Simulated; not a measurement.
# NiTiSn, PBE: a self-consistent calculation at fixed positions

Program: an electronic-structure code (development build), plane waves with its own PAW datasets. The cell is strained, with displaced atoms. It was generated, and needn't be a real material.

## Input

Lengths are in Å, energies in eV and positions fractional. Keys for the starting density, mixing and convergence are left out.

```yaml
crystal:
  lattice:
    - [-0.020808, 2.867163, 2.8629]
    - [2.855064, -0.014756, 2.856848]
    - [2.877618, 2.883665, -0.03731]
  atoms:
    - { symbol: Ni, position: [0.027314, 0.010254, 0.014748] }
    - { symbol: Ti, position: [0.249187, 0.262607, 0.260931] }
    - { symbol: Sn, position: [0.502835, 0.49448, 0.518422] }
kpoints:
  mp_grid: { grid: [5, 5, 5], shift: [0.0, 0.0, 0.0] }
magnetization:
  spin_polarized: false
scf:
  occupations: { method: fermi_dirac }
  lower_state_search: "off"
hamiltonian:
  pseudopotentials: { kind: paw }
  xc: pbe
basis:
  ecutwfc: 420
```

## Result

- Free energy: -14362.2785 eV per cell, -4787.4262 eV per atom (its zero depends on the PAW datasets)
- Energy extrapolated to zero smearing: -14362.2477 eV per cell
- Valence electrons: 44
- k-points at the start of the run: 63
- Spin: not polarised

Electrons near each atom are the smooth valence density's integral over a sphere (radii in Å: Ni 1.38, Ti 1.40, Sn 1.40). The spheres may overlap, only waves up to 11 Å⁻¹ are summed, and the values aren't ionic charges.

| Atom | Electrons |
|---|---|
| Ni 1 | 17.82 |
| Ti 2 | 11.53 |
| Sn 3 | 12.72 |

Long-wave Fourier components of the smooth valence density, as the integral over the cell of the density times exp(-iG·r), in electrons:

| h k l | d, Å | Re | Im |
|---|---|---|---|
| 0 0 1 | 3.354 | 4.83 | -8.21 |
| 1 0 0 | 3.329 | 5.22 | -10.2 |
| 0 1 0 | 3.319 | 4.73 | -9.08 |
| 1 1 1 | 3.297 | 5.79 | 4.02 |
| 1 0 1 | 2.883 | 13.6 | -4.10 |
| 1 1 0 | 2.878 | 13.7 | -2.47 |
| 0 1 1 | 2.877 | 14.0 | -1.67 |
| 1 0 -1 | 2.050 | 21.0 | 0.05 |
| 0 1 -1 | 2.048 | 20.9 | 1.06 |
| 1 1 2 | 2.037 | 19.7 | -6.51 |
| 1 -1 0 | 2.036 | 20.8 | -1.00 |
| 2 1 1 | 2.026 | 19.4 | -6.36 |
| 1 2 1 | 2.019 | 19.8 | -5.45 |
| 1 1 -1 | 1.748 | 4.90 | -5.84 |

This state isn't known to be the ground state. Spin polarisation was switched off, and a magnetic state may lie much lower.
